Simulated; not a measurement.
# Pr2Zn2, a composed functional +U: a self-consistent calculation at fixed positions

Program: an electronic-structure code (development build), plane waves with its own PAW datasets. The cell matches entry 1537619 of the Crystallography Open Database, at 0.966 times its volume per atom.

## Input

Lengths are in Å, energies in eV and positions fractional. Keys for the starting density, mixing and convergence are left out.

```yaml
crystal:
  lattice:
    - [3.650028, 0.0, 0.0]
    - [0.0, 3.650028, 0.0]
    - [0.0, 0.0, 7.30005601]
  atoms:
    - { symbol: Pr, position: [0.0, 0.0, 0.0], spin: 2.0 }
    - { symbol: Pr, position: [0.0, 0.0, 0.5], spin: 2.0 }
    - { symbol: Zn, position: [0.5, 0.5, 0.25], spin: 0.0 }
    - { symbol: Zn, position: [0.5, 0.5, 0.75], spin: 0.0 }
kpoints:
  mp_grid: { grid: [5, 5, 3], shift: [0.0, 0.0, 0.0] }
magnetization:
  spin_polarized: true
scf:
  occupations: { method: fermi_dirac, width: 0.0127 }
hamiltonian:
  pseudopotentials: { kind: paw }
  xc: { exchange: slater, correlation: lda }
  hubbard: { projectors: atomic, sites: [{ species: Pr, l: f, u_eff: 4.81 }] }
basis:
  ecutwfc: 420
```

## Result

- Free energy: -19995.4113 eV per cell, -4998.8528 eV per atom (its zero depends on the PAW datasets)
- Energy extrapolated to zero smearing: -19995.4106 eV per cell
- Valence electrons: 50
- k-points at the start of the run: 38 (the crystal's symmetry wasn't imposed)
- Spin: collinear
- Total spin moment of the cell: about 4.7 μB

Electrons near each atom are the smooth valence density's integral over a sphere (radii in Å: Pr 1.40, Zn 1.40). The spheres may overlap, only waves up to 11 Å⁻¹ are summed, and the values aren't ionic charges. The spin moments are the program's own, from other spheres that don't overlap.

| Atom | Electrons | Spin moment, μB |
|---|---|---|
| Pr 1 | 10.51 | 2.12 |
| Pr 2 | 10.51 | 2.12 |
| Zn 3 | 11.18 | 0.05 |
| Zn 4 | 11.18 | 0.05 |

Long-wave Fourier components of the smooth valence density, as its integral over the cell times exp(-iG·r), in electrons:

| h k l | d, Å | Re | Im |
|---|---|---|---|
| 0 0 2 | 3.650 | -4.52 | 0.00 |
| 0 1 0 | 3.650 | -4.53 | 0.00 |
| 1 0 0 | 3.650 | -4.53 | 0.00 |
| 0 1 2 | 2.581 | 24.0 | 0.00 |
| 0 1 -2 | 2.581 | 24.0 | 0.00 |
| 1 0 2 | 2.581 | 24.0 | 0.00 |
| 1 0 -2 | 2.581 | 24.0 | 0.00 |
| 1 1 0 | 2.581 | 24.0 | 0.00 |
| 1 -1 0 | 2.581 | 24.0 | 0.00 |
| 1 1 -1 | 2.433 | 0.03 | 0.00 |
| 1 -1 1 | 2.433 | -0.03 | 0.00 |
| 1 1 2 | 2.107 | -7.51 | 0.00 |
| 1 1 -2 | 2.107 | -7.45 | 0.00 |
| 1 -1 2 | 2.107 | -7.45 | 0.00 |

This state isn't known to be the ground state. An open f shell has many self-consistent states, and a run often ends in a higher one.
